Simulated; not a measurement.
# F6K2Mn2, PBE: a self-consistent calculation at fixed positions

Program: an electronic-structure code (development build), plane waves with its own PAW datasets. The cell is strained, with displaced atoms. It was generated, and needn't be a real material.

## Input

Lengths are in Å, energies in eV and positions fractional. Keys for the starting density, mixing and convergence are left out.

```yaml
crystal:
  lattice:
    - [4.274068, -0.07868, -4.210454]
    - [-0.073512, 4.27848, 0.005168]
    - [4.200288, -0.068344, 4.136674]
  atoms:
    - { symbol: F, position: [0.267154, 0.006082, 0.258983] }
    - { symbol: F, position: [0.737652, 0.982727, 0.759519] }
    - { symbol: F, position: [0.980171, 0.531119, 0.983371] }
    - { symbol: F, position: [0.505693, 0.526574, 0.494876] }
    - { symbol: F, position: [0.22846, 0.994043, 0.771557] }
    - { symbol: F, position: [0.734254, 0.044129, 0.260112] }
    - { symbol: K, position: [0.992856, 0.47232, 0.498338] }
    - { symbol: K, position: [0.484827, 0.536591, 0.024003] }
    - { symbol: Mn, position: [0.018779, 0.056172, 0.032028] }
    - { symbol: Mn, position: [0.485249, 0.919423, 0.452399] }
kpoints:
  mp_grid: { grid: [3, 4, 3], shift: [0.0, 0.0, 0.0] }
magnetization:
  spin_polarized: false
scf:
  occupations: { method: cold, width: 0.0306 }
  lower_state_search: "off"
hamiltonian:
  pseudopotentials: { kind: paw }
  xc: pbe
basis:
  ecutwfc: 420
```

## Result

- Free energy: -15724.4488 eV per cell, -1572.4449 eV per atom (its zero depends on the PAW datasets)
- Energy extrapolated to zero smearing: -15724.4477 eV per cell
- Valence electrons: 90
- k-points at the start of the run: 19
- Spin: not polarised

Electrons near each atom are the smooth valence density's integral over a sphere (radii in Å: F 0.96, K 1.40, Mn 1.40). The spheres may overlap, only waves up to 11 Å⁻¹ are summed, and the values aren't ionic charges.

| Atom | Electrons |
|---|---|
| F 1 | 6.77 |
| F 2 | 6.64 |
| F 3 | 6.67 |
| F 4 | 6.77 |
| F 5 | 6.68 |
| F 6 | 6.71 |
| K 7 | 7.82 |
| K 8 | 7.83 |
| Mn 9 | 14.30 |
| Mn 10 | 15.39 |

Long-wave Fourier components of the smooth valence density, as its integral over the cell times exp(-iG·r), in electrons:

| h k l | d, Å | Re | Im |
|---|---|---|---|
| 1 0 0 | 5.997 | -1.02 | -1.96 |
| 0 0 1 | 5.894 | 0.80 | -7.14 |
| 0 1 0 | 4.277 | 21.9 | 3.26 |
| 1 0 1 | 4.235 | 22.2 | 3.34 |
| 1 0 -1 | 4.173 | 23.9 | -5.71 |
| 1 -1 0 | 3.525 | -1.19 | 8.33 |
| 0 1 -1 | 3.499 | 3.27 | -2.10 |
| 1 1 0 | 3.440 | 0.75 | -14.1 |
| 0 1 1 | 3.425 | -0.15 | -10.5 |
| 1 -1 1 | 3.062 | 20.4 | -1.08 |
| 2 0 0 | 2.999 | 19.6 | -0.41 |
| 1 -1 -1 | 2.990 | 16.4 | -6.03 |
| 1 1 -1 | 2.984 | 19.2 | 3.49 |
| 1 1 1 | 2.958 | 13.1 | 1.37 |

This state isn't known to be the ground state.
